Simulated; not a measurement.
# Ba2YbTaO6, LDA: a self-consistent calculation at fixed positions

Program: an electronic-structure code (development build), plane waves with its own PAW datasets. The cell is strained, with displaced atoms. It was generated, and needn't be a real material.

## Input

Lengths are in Å, energies in eV and positions fractional. Keys for the starting density, mixing and convergence are left out.

```yaml
crystal:
  lattice:
    - [0.012386, 4.258951, 4.18408]
    - [4.386728, 0.087401, 4.109065]
    - [4.387479, 4.184688, 0.086649]
  atoms:
    - { symbol: Ba, position: [0.236841, 0.254355, 0.2592] }
    - { symbol: Ba, position: [0.724895, 0.744029, 0.744405] }
    - { symbol: Yb, position: [0.484346, 0.509086, 0.47993] }
    - { symbol: Ta, position: [0.978112, 0.025612, 0.993699] }
    - { symbol: O, position: [0.777887, 0.240227, 0.262105] }
    - { symbol: O, position: [0.244525, 0.774596, 0.254073] }
    - { symbol: O, position: [0.229706, 0.792584, 0.752755] }
    - { symbol: O, position: [0.746852, 0.248857, 0.754378] }
    - { symbol: O, position: [0.223892, 0.24279, 0.788243] }
    - { symbol: O, position: [0.755223, 0.766615, 0.245392] }
kpoints:
  mp_grid: { grid: [4, 4, 4], shift: [0.0, 0.5, 0.5] }
magnetization:
  spin_polarized: false
scf:
  occupations: { method: gaussian, width: 0.234 }
hamiltonian:
  pseudopotentials: { kind: paw }
  xc: lda
basis:
  ecutwfc: 420
```

## Result

- Free energy: -38149.2053 eV per cell, -3814.9205 eV per atom (its zero depends on the PAW datasets)
- Energy extrapolated to zero smearing: -38149.0759 eV per cell
- Valence electrons: 93
- k-points at the start of the run: 32
- Spin: not polarised

Electrons near each atom are the smooth valence density's integral over a sphere (radii in Å: Ba 1.40, Yb 1.40, Ta 1.40, O 0.95). The spheres may overlap, only waves up to 11 Å⁻¹ are summed, and the values aren't ionic charges.

| Atom | Electrons |
|---|---|
| Ba 1 | 7.36 |
| Ba 2 | 7.36 |
| Yb 3 | 22.57 |
| Ta 4 | 11.74 |
| O 5 | 5.66 |
| O 6 | 5.70 |
| O 7 | 5.62 |
| O 8 | 5.68 |
| O 9 | 5.73 |
| O 10 | 5.70 |

Long-wave Fourier components of the smooth valence density, as the integral over the cell of the density times exp(-iG·r), in electrons:

| h k l | d, Å | Re | Im |
|---|---|---|---|
| 1 1 1 | 4.943 | -9.51 | -2.98 |
| 1 0 0 | 4.924 | -8.32 | -0.73 |
| 0 0 1 | 4.802 | -9.97 | -2.31 |
| 0 1 0 | 4.801 | -7.67 | -0.58 |
| 0 1 1 | 4.381 | 27.5 | -0.58 |
| 1 0 1 | 4.176 | 26.7 | 3.43 |
| 1 1 0 | 4.101 | 27.4 | -2.97 |
| 1 1 2 | 3.027 | 20.1 | 7.19 |
| 1 -1 0 | 3.018 | 20.7 | 4.52 |
| 1 2 1 | 2.998 | 20.6 | 3.74 |
| 1 0 -1 | 2.990 | 20.8 | -0.17 |
| 2 1 1 | 2.985 | 19.4 | 5.54 |
| 0 1 -1 | 2.870 | 19.2 | -4.77 |
| 1 2 2 | 2.628 | -12.5 | -3.64 |

This state isn't known to be the ground state.
